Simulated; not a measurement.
# Yb2C2N6H5, PBE: a self-consistent calculation at fixed positions

Program: an electronic-structure code (development build), plane waves with its own PAW datasets. The cell is a crystal's, with a point defect. It was generated, and needn't be a real material.

## Input

Lengths are in Å, energies in eV and positions fractional. Keys for the starting density, mixing and convergence are left out.

```yaml
crystal:
  lattice:
    - [2.574685, 4.447284, 0.11072]
    - [-2.703329, 4.521551, 0.112108]
    - [-0.00176, 0.163158, 6.876575]
  atoms:
    - { symbol: Yb, position: [0.988206, 0.99816, 0.016681] }
    - { symbol: Yb, position: [0.959665, 0.030772, 0.490369] }
    - { symbol: C, position: [0.31379, 0.362544, 0.244716] }
    - { symbol: C, position: [0.672222, 0.67453, 0.733174] }
    - { symbol: "N", position: [0.31892, 0.075018, 0.25089] }
    - { symbol: "N", position: [0.905036, 0.397204, 0.769137] }
    - { symbol: "N", position: [0.626554, 0.294742, 0.234951] }
    - { symbol: "N", position: [0.672739, 0.932828, 0.749627] }
    - { symbol: "N", position: [0.071453, 0.606675, 0.257215] }
    - { symbol: "N", position: [0.418234, 0.654294, 0.749373] }
    - { symbol: H, position: [0.532727, 0.91032, 0.248051] }
    - { symbol: H, position: [0.086936, 0.443707, 0.747596] }
    - { symbol: H, position: [0.574232, 0.520299, 0.239066] }
    - { symbol: H, position: [0.451844, 0.087766, 0.759369] }
    - { symbol: H, position: [0.440952, 0.458023, 0.752476] }
kpoints:
  mp_grid: { grid: [4, 4, 3], shift: [0.5, 0.0, 0.0] }
magnetization:
  spin_polarized: false
scf:
  occupations: { method: fermi_dirac }
  lower_state_search: "off"
hamiltonian:
  pseudopotentials: { kind: paw }
  xc: pbe
basis:
  ecutwfc: 420
```

## Result

- Free energy: -30481.1030 eV per cell, -2032.0735 eV per atom (its zero depends on the PAW datasets)
- Energy extrapolated to zero smearing: -30480.9100 eV per cell
- Valence electrons: 91
- k-points at the start of the run: 24
- Spin: not polarised

Electrons near each atom are the smooth valence density's integral over a sphere (radii in Å: Yb 1.40, C 1.06, N 1.02, H 0.66). The spheres may overlap, only waves up to 11 Å⁻¹ are summed, and the values aren't ionic charges.

| Atom | Electrons |
|---|---|
| Yb 1 | 21.97 |
| Yb 2 | 21.94 |
| C 3 | 4.85 |
| C 4 | 5.08 |
| N 5 | 5.21 |
| N 6 | 5.30 |
| N 7 | 5.26 |
| N 8 | 5.37 |
| N 9 | 5.21 |
| N 10 | 5.41 |
| H 11 | 0.97 |
| H 12 | 0.88 |
| H 13 | 0.86 |
| H 14 | 0.95 |
| H 15 | 1.04 |

Long-wave Fourier components of the smooth valence density, as its integral over the cell times exp(-iG·r), in electrons:

| h k l | d, Å | Re | Im |
|---|---|---|---|
| 0 0 1 | 6.870 | 0.55 | -2.94 |
| 0 1 0 | 4.604 | 32.4 | -4.17 |
| 1 0 0 | 4.491 | 31.0 | 7.26 |
| 1 1 0 | 4.479 | 33.0 | 3.04 |
| 0 1 1 | 3.869 | -9.21 | -1.57 |
| 1 1 1 | 3.838 | 9.88 | -3.12 |
| 1 0 1 | 3.803 | -8.98 | -6.77 |
| 0 1 -1 | 3.782 | 8.95 | 6.83 |
| 1 0 -1 | 3.717 | 9.78 | 1.00 |
| 1 1 -1 | 3.671 | -9.01 | 3.65 |
| 0 0 2 | 3.435 | 4.05 | -1.70 |
| 1 1 2 | 2.792 | 35.8 | -0.12 |
| 0 1 2 | 2.786 | 35.6 | -4.14 |
| 1 0 2 | 2.762 | 35.8 | 4.58 |

This state isn't known to be the ground state.
